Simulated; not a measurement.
# GeO2F2, B3LYP: a self-consistent calculation at fixed positions

Program: an electronic-structure code (development build), plane waves with its own PAW datasets. The system is an isolated atom, molecule or cluster in a periodic box.

## Input

Lengths are in Å, energies in eV and positions fractional. Keys for the starting density, mixing and convergence are left out.

```yaml
crystal:
  lattice:
    - [13.887856, 0.0, 0.0]
    - [0.0, 13.659718, 0.0]
    - [0.0, 0.0, 13.779174]
  atoms:
    - { symbol: Ge, position: [0.49268534, 0.473876567, 0.470549683] }
    - { symbol: O, position: [0.405950474, 0.412730456, 0.409152379] }
    - { symbol: O, position: [0.494896041, 0.587269544, 0.43603491] }
    - { symbol: F, position: [0.594049526, 0.414765262, 0.450419153] }
    - { symbol: F, position: [0.466853925, 0.460888324, 0.590847621] }
kpoints:
  mp_grid: { grid: [1, 1, 1], shift: [0, 0, 0] }
magnetization:
  spin_polarized: false
scf:
  occupations: { method: fermi_dirac, width: 0.0236 }
hamiltonian:
  pseudopotentials: { kind: paw }
  xc: b3lyp
basis:
  ecutwfc: 420
```

## Result

- Free energy: -7056.8101 eV per cell, -1411.3620 eV per atom (its zero depends on the PAW datasets)
- Valence electrons: 40
- k-points at the start of the run: 1
- Spin: not polarised

Electrons near each atom are the smooth valence density's integral over a sphere (radii in Å: Ge 1.40, O 0.95, F 0.96). The spheres may overlap, only waves up to 11 Å⁻¹ are summed, and the values aren't ionic charges.

| Atom | Electrons |
|---|---|
| Ge 1 | 16.13 |
| O 2 | 5.43 |
| O 3 | 5.54 |
| F 4 | 6.82 |
| F 5 | 6.77 |

Long-wave Fourier components of the smooth valence density, as its integral over the cell times exp(-iG·r), in electrons:

| h k l | d, Å | Re | Im |
|---|---|---|---|
| 1 0 0 | 13.888 | -36.9 | -1.68 |
| 0 0 1 | 13.779 | -36.1 | -6.35 |
| 0 1 0 | 13.660 | -36.1 | -7.47 |
| 1 0 1 | 9.781 | 33.4 | 6.44 |
| 1 0 -1 | 9.781 | 33.4 | -4.36 |
| 1 1 0 | 9.739 | 33.4 | 7.80 |
| 1 -1 0 | 9.739 | 33.5 | -4.55 |
| 0 1 1 | 9.701 | 31.7 | 11.8 |
| 0 1 -1 | 9.701 | 33.7 | 1.43 |
| 1 1 1 | 7.953 | -30.1 | -10.8 |
| 1 1 -1 | 7.953 | -31.0 | -2.24 |
| 1 -1 1 | 7.953 | -30.8 | -0.08 |
| 1 -1 -1 | 7.953 | -29.5 | 8.92 |
| 2 0 0 | 6.944 | 28.9 | 3.26 |

This state isn't known to be the ground state.
